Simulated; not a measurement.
# RuNaCs2F6, PBE +U: a self-consistent calculation at fixed positions

Program: an electronic-structure code (development build), plane waves with its own PAW datasets. The cell is a known structure type with other elements put in, at an estimated volume. It was generated, and needn't be a real material.

## Input

Lengths are in Å, energies in eV and positions fractional. Keys for the starting density, mixing and convergence are left out.

```yaml
crystal:
  lattice:
    - [0.0, 4.25467774, 4.25467774]
    - [4.25467774, 0.0, 4.25467774]
    - [4.25467774, 4.25467774, 0.0]
  atoms:
    - { symbol: Ru, position: [0.0, 0.0, 0.0], spin: 5.0 }
    - { symbol: Na, position: [0.5, 0.5, 0.5] }
    - { symbol: Cs, position: [0.25, 0.25, 0.25] }
    - { symbol: Cs, position: [0.75, 0.75, 0.75] }
    - { symbol: F, position: [0.771465918, 0.228534082, 0.228534082] }
    - { symbol: F, position: [0.228534082, 0.771465918, 0.771465918] }
    - { symbol: F, position: [0.228534082, 0.771465918, 0.228534082] }
    - { symbol: F, position: [0.771465918, 0.228534082, 0.771465918] }
    - { symbol: F, position: [0.228534082, 0.228534082, 0.771465918] }
    - { symbol: F, position: [0.771465918, 0.771465918, 0.228534082] }
kpoints:
  mp_grid: { grid: [4, 4, 4], shift: [0.0, 0.0, 0.0] }
magnetization:
  spin_polarized: true
scf:
  occupations: { method: fermi_dirac, width: 0.0331 }
hamiltonian:
  pseudopotentials: { kind: paw }
  xc: pbe
  hubbard:
    projectors: all-electron-ortho-atomic
    sites: [{ species: Ru, l: d, u_eff: 1.11 }]
basis:
  ecutwfc: 420
```

## Result

- Free energy: -23562.5130 eV per cell, -2356.2513 eV per atom (its zero depends on the PAW datasets)
- Energy extrapolated to zero smearing: -23562.5130 eV per cell
- Valence electrons: 85
- k-points at the start of the run: 36 (the crystal's symmetry wasn't imposed)
- Spin: collinear
- Total spin moment of the cell: about 1.0 μB

Electrons near each atom are the smooth valence density's integral over a sphere (radii in Å: Ru 1.40, Na 1.40, Cs 1.40, F 0.96). The spheres may overlap, only waves up to 11 Å⁻¹ are summed, and the values aren't ionic charges. The spin moments are the program's own, from other spheres that don't overlap.

| Atom | Electrons | Spin moment, μB |
|---|---|---|
| Ru 1 | 15.87 | 0.60 |
| Na 2 | 8.37 | 0.00 |
| Cs 3 | 6.74 | 0.00 |
| Cs 4 | 6.74 | 0.00 |
| F 5 | 6.75 | 0.02 |
| F 6 | 6.75 | 0.02 |
| F 7 | 6.75 | 0.02 |
| F 8 | 6.75 | 0.02 |
| F 9 | 6.75 | 0.02 |
| F 10 | 6.75 | 0.02 |

Eigenvalues of the Hubbard occupation matrices (spin up; spin down):

- Ru 1 4d: 0.31 0.31 0.99 0.99 0.99; 0.18 0.29 0.29 0.99 0.99

Long-wave Fourier components of the smooth valence density, as its integral over the cell times exp(-iG·r), in electrons:

| h k l | d, Å | Re | Im |
|---|---|---|---|
| 0 0 1 | 4.913 | 10.3 | 0.00 |
| 0 1 0 | 4.913 | 10.3 | 0.00 |
| 1 0 0 | 4.913 | 10.3 | 0.00 |
| 1 1 1 | 4.913 | 10.3 | 0.00 |
| 0 1 1 | 4.255 | 22.3 | 0.00 |
| 1 0 1 | 4.255 | 22.3 | 0.00 |
| 1 1 0 | 4.255 | 22.3 | 0.00 |
| 0 1 -1 | 3.009 | 12.1 | 0.00 |
| 1 0 -1 | 3.009 | 11.9 | 0.00 |
| 1 1 2 | 3.009 | 11.9 | 0.00 |
| 1 -1 0 | 3.009 | 12.1 | 0.00 |
| 1 2 1 | 3.009 | 12.1 | 0.00 |
| 2 1 1 | 3.009 | 11.9 | 0.00 |
| 0 1 2 | 2.566 | 0.66 | 0.00 |

This state isn't known to be the ground state.
